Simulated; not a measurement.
# B2La5N6, PBE: a self-consistent calculation at fixed positions

Program: an electronic-structure code (development build), plane waves with its own PAW datasets. The cell is disordered. It was generated, and needn't be a real material.

## Input

Lengths are in Å, energies in eV and positions fractional. Keys for the starting density, mixing and convergence are left out.

```yaml
crystal:
  lattice:
    - [6.00151, 0.450659, 2.12701]
    - [-0.421748, 5.637938, -0.620061]
    - [0.538819, 0.475725, 7.003375]
  atoms:
    - { symbol: B, position: [0.253077, 0.401626, 0.327398] }
    - { symbol: B, position: [0.108713, 0.816198, 0.631177] }
    - { symbol: La, position: [0.951958, 0.2706, 0.16956] }
    - { symbol: La, position: [0.282414, 0.772026, 0.927671] }
    - { symbol: La, position: [0.839363, 0.225434, 0.736185] }
    - { symbol: La, position: [0.422111, 0.170932, 0.550618] }
    - { symbol: "N", position: [0.381166, 0.22162, 0.930821] }
    - { symbol: "N", position: [0.558091, 0.602165, 0.454027] }
    - { symbol: "N", position: [0.67699, 0.74465, 0.618807] }
    - { symbol: "N", position: [0.13541, 0.043089, 0.389648] }
    - { symbol: La, position: [0.711696, 0.756085, 0.083546] }
    - { symbol: "N", position: [0.858179, 0.936995, 0.430228] }
    - { symbol: "N", position: [0.512915, 0.351765, 0.08726] }
kpoints:
  mp_grid: { grid: [3, 3, 3], shift: [0.5, 0.5, 0.0] }
magnetization:
  spin_polarized: false
scf:
  occupations: { method: fermi_dirac }
  lower_state_search: "off"
hamiltonian:
  pseudopotentials: { kind: paw }
  xc: pbe
basis:
  ecutwfc: 420
```

## Result

- Free energy: -33858.5055 eV per cell, -2604.5004 eV per atom (its zero depends on the PAW datasets)
- Energy extrapolated to zero smearing: -33858.3544 eV per cell
- Valence electrons: 91
- k-points at the start of the run: 14
- Spin: not polarised

Electrons near each atom are the smooth valence density's integral over a sphere (radii in Å: B 1.15, La 1.40, N 1.02). The spheres may overlap, only waves up to 11 Å⁻¹ are summed, and the values aren't ionic charges.

| Atom | Electrons |
|---|---|
| B 1 | 2.43 |
| B 2 | 2.24 |
| La 3 | 8.38 |
| La 4 | 8.30 |
| La 5 | 8.31 |
| La 6 | 8.35 |
| N 7 | 4.67 |
| N 8 | 4.53 |
| N 9 | 4.54 |
| N 10 | 4.61 |
| La 11 | 8.33 |
| N 12 | 4.61 |
| N 13 | 4.64 |

Long-wave Fourier components of the smooth valence density, as its integral over the cell times exp(-iG·r), in electrons:

| h k l | d, Å | Re | Im |
|---|---|---|---|
| 0 0 1 | 6.423 | 0.03 | -0.71 |
| 1 0 0 | 5.826 | -4.98 | 4.35 |
| 0 1 0 | 5.680 | 7.17 | -6.46 |
| 1 0 1 | 5.596 | 0.94 | -6.80 |
| 0 1 -1 | 4.332 | -5.10 | -2.55 |
| 0 1 1 | 4.182 | -8.16 | 3.91 |
| 1 -1 0 | 4.105 | 12.0 | 0.73 |
| 1 -1 1 | 4.087 | -5.18 | -9.83 |
| 1 1 0 | 4.030 | 2.80 | -5.40 |
| 1 1 1 | 3.893 | -1.06 | 2.03 |
| 1 0 -1 | 3.640 | -2.04 | 1.77 |
| 1 0 2 | 3.473 | -0.30 | -3.11 |
| 0 0 2 | 3.211 | 10.7 | -3.42 |
| 2 0 1 | 3.185 | -8.74 | -1.15 |

This state isn't known to be the ground state.
